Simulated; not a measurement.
# Ag2InLi, PBE0: a self-consistent calculation at fixed positions

Program: an electronic-structure code (development build), plane waves with its own PAW datasets. The cell matches entry 1509646 of the Crystallography Open Database, at 1.021 times its volume per atom.

## Input

Lengths are in Å, energies in eV and positions fractional. Keys for the starting density, mixing and convergence are left out.

```yaml
crystal:
  lattice:
    - [0.0, 3.307397, 3.307397]
    - [3.307397, 0.0, 3.307397]
    - [3.307397, 3.307397, 0.0]
  atoms:
    - { symbol: Ag, position: [0.25, 0.25, 0.25] }
    - { symbol: Ag, position: [0.75, 0.75, 0.75] }
    - { symbol: In, position: [0.0, 0.0, 0.0] }
    - { symbol: Li, position: [0.5, 0.5, 0.5] }
kpoints:
  mp_grid: { grid: [3, 3, 3], shift: [0, 0, 0] }
magnetization:
  spin_polarized: false
scf:
  occupations: { method: fermi_dirac }
hamiltonian:
  pseudopotentials: { kind: paw }
  xc: pbe0
basis:
  ecutwfc: 420
```

## Result

The hybrid ran on the mesh above. Its free energy and density were then corrected to a 5×5×5 mesh, by adding the change that a PBE run showed between the two meshes.

- Free energy: -20993.1347 eV per cell, -5248.2837 eV per atom (its zero depends on the PAW datasets)
- Valence electrons: 54
- k-points at the start of the run: 4
- Spin: not polarised

Electrons near each atom are the smooth valence density's integral over a sphere (radii in Å: Ag 1.40, In 1.40, Li 1.40). The spheres may overlap, only waves up to 11 Å⁻¹ are summed, and the values aren't ionic charges.

| Atom | Electrons |
|---|---|
| Ag 1 | 18.08 |
| Ag 2 | 18.08 |
| In 3 | 11.51 |
| Li 4 | 2.70 |

Long-wave Fourier components of the smooth valence density, as its integral over the cell times exp(-iG·r), in electrons:

| h k l | d, Å | Re | Im |
|---|---|---|---|
| 0 0 1 | 3.819 | 6.94 | 0.00 |
| 0 1 0 | 3.819 | 6.94 | 0.00 |
| 1 0 0 | 3.819 | 6.94 | 0.00 |
| 1 1 1 | 3.819 | 6.94 | 0.00 |
| 0 1 1 | 3.307 | -16.9 | 0.00 |
| 1 0 1 | 3.307 | -16.9 | 0.00 |
| 1 1 0 | 3.307 | -16.9 | 0.00 |
| 0 1 -1 | 2.339 | 27.6 | 0.00 |
| 1 0 -1 | 2.339 | 27.6 | 0.00 |
| 1 1 2 | 2.339 | 27.6 | 0.00 |
| 1 2 1 | 2.339 | 27.6 | 0.00 |
| 1 -1 0 | 2.339 | 27.6 | 0.00 |
| 2 1 1 | 2.339 | 27.6 | 0.00 |
| 0 1 2 | 1.994 | 3.24 | 0.00 |

This state isn't known to be the ground state.
